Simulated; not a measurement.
# Cu2Cr4S8, a composed functional: a self-consistent calculation at fixed positions

Program: an electronic-structure code (development build), plane waves with its own PAW datasets. The cell is a slab in vacuum. It was generated, and needn't be a real material.

## Input

Lengths are in Å, energies in eV and positions fractional. Keys for the starting density, mixing and convergence are left out.

```yaml
crystal:
  lattice:
    - [6.880973, 0.0, 0.0]
    - [-3.520256, 6.099018, 0.0]
    - [0.0, 0.0, 21.99960594]
  atoms:
    - { symbol: Cu, position: [0.069637, 0.90074, 0.43372249] }
    - { symbol: Cu, position: [0.422292, 0.544554, 0.50561739] }
    - { symbol: Cr, position: [0.953369, 0.6222, 0.6112763] }
    - { symbol: Cr, position: [0.444197, 0.060731, 0.612665] }
    - { symbol: Cr, position: [0.780889, 0.257335, 0.46161665] }
    - { symbol: Cr, position: [0.924625, 0.096211, 0.61362944] }
    - { symbol: S, position: [0.598067, 0.93869, 0.53965779] }
    - { symbol: S, position: [0.450175, 0.114934, 0.39687109] }
    - { symbol: S, position: [0.419521, 0.581446, 0.39051062] }
    - { symbol: S, position: [0.92685, 0.09115, 0.38637056] }
    - { symbol: S, position: [0.009722, 0.359793, 0.53643849] }
    - { symbol: S, position: [0.915076, 0.531629, 0.40487313] }
    - { symbol: S, position: [0.620392, 0.38062, 0.54152788] }
    - { symbol: S, position: [0.031035, 0.848527, 0.53884709] }
kpoints:
  mp_grid: { grid: [3, 3, 1], shift: [0.0, 0.5, 0.0] }
magnetization:
  spin_polarized: false
scf:
  occupations: { method: fermi_dirac }
  lower_state_search: "off"
hamiltonian:
  pseudopotentials: { kind: paw }
  xc: { exchange: rpw86, correlation: vwn5 }
efield:
  axis: 3
  dipole_correction: true
  amplitude: -0.122
basis:
  ecutwfc: 420
```

## Result

- Free energy: -34536.9739 eV per cell, -2466.9267 eV per atom (its zero depends on the PAW datasets)
- Energy extrapolated to zero smearing: -34536.5262 eV per cell
- Valence electrons: 142
- k-points at the start of the run: 5
- Spin: not polarised

Electrons near each atom are the smooth valence density's integral over a sphere (radii in Å: Cu 1.40, Cr 1.40, S 1.32). The spheres may overlap, only waves up to 11 Å⁻¹ are summed, and the values aren't ionic charges.

| Atom | Electrons |
|---|---|
| Cu 1 | 18.54 |
| Cu 2 | 18.29 |
| Cr 3 | 13.15 |
| Cr 4 | 12.94 |
| Cr 5 | 13.78 |
| Cr 6 | 12.92 |
| S 7 | 5.33 |
| S 8 | 5.05 |
| S 9 | 4.88 |
| S 10 | 5.07 |
| S 11 | 5.50 |
| S 12 | 5.28 |
| S 13 | 5.35 |
| S 14 | 5.38 |

Long-wave Fourier components of the smooth valence density, as the integral over the cell of the density times exp(-iG·r), in electrons:

| h k l | d, Å | Re | Im |
|---|---|---|---|
| 0 0 1 | 22.000 | -123 | 7.88 |
| 0 0 2 | 11.000 | 74.5 | -10.1 |
| 0 0 3 | 7.333 | -20.2 | 4.48 |
| 0 1 0 | 6.099 | 9.04 | -4.12 |
| 1 -1 0 | 6.027 | -4.71 | -9.76 |
| 1 0 0 | 5.960 | 15.6 | 7.13 |
| 0 1 1 | 5.877 | -2.92 | 6.01 |
| 0 1 -1 | 5.877 | -6.36 | 0.24 |
| 1 -1 1 | 5.812 | 3.19 | 0.49 |
| 1 -1 -1 | 5.812 | 2.31 | 13.7 |
| 1 0 1 | 5.752 | -15.5 | -5.41 |
| 1 0 -1 | 5.752 | -7.64 | -6.20 |
| 0 0 4 | 5.500 | -17.9 | 6.35 |
| 0 1 2 | 5.334 | -8.99 | -3.28 |

This state isn't known to be the ground state. Spin polarisation was switched off, and a magnetic state may lie much lower.
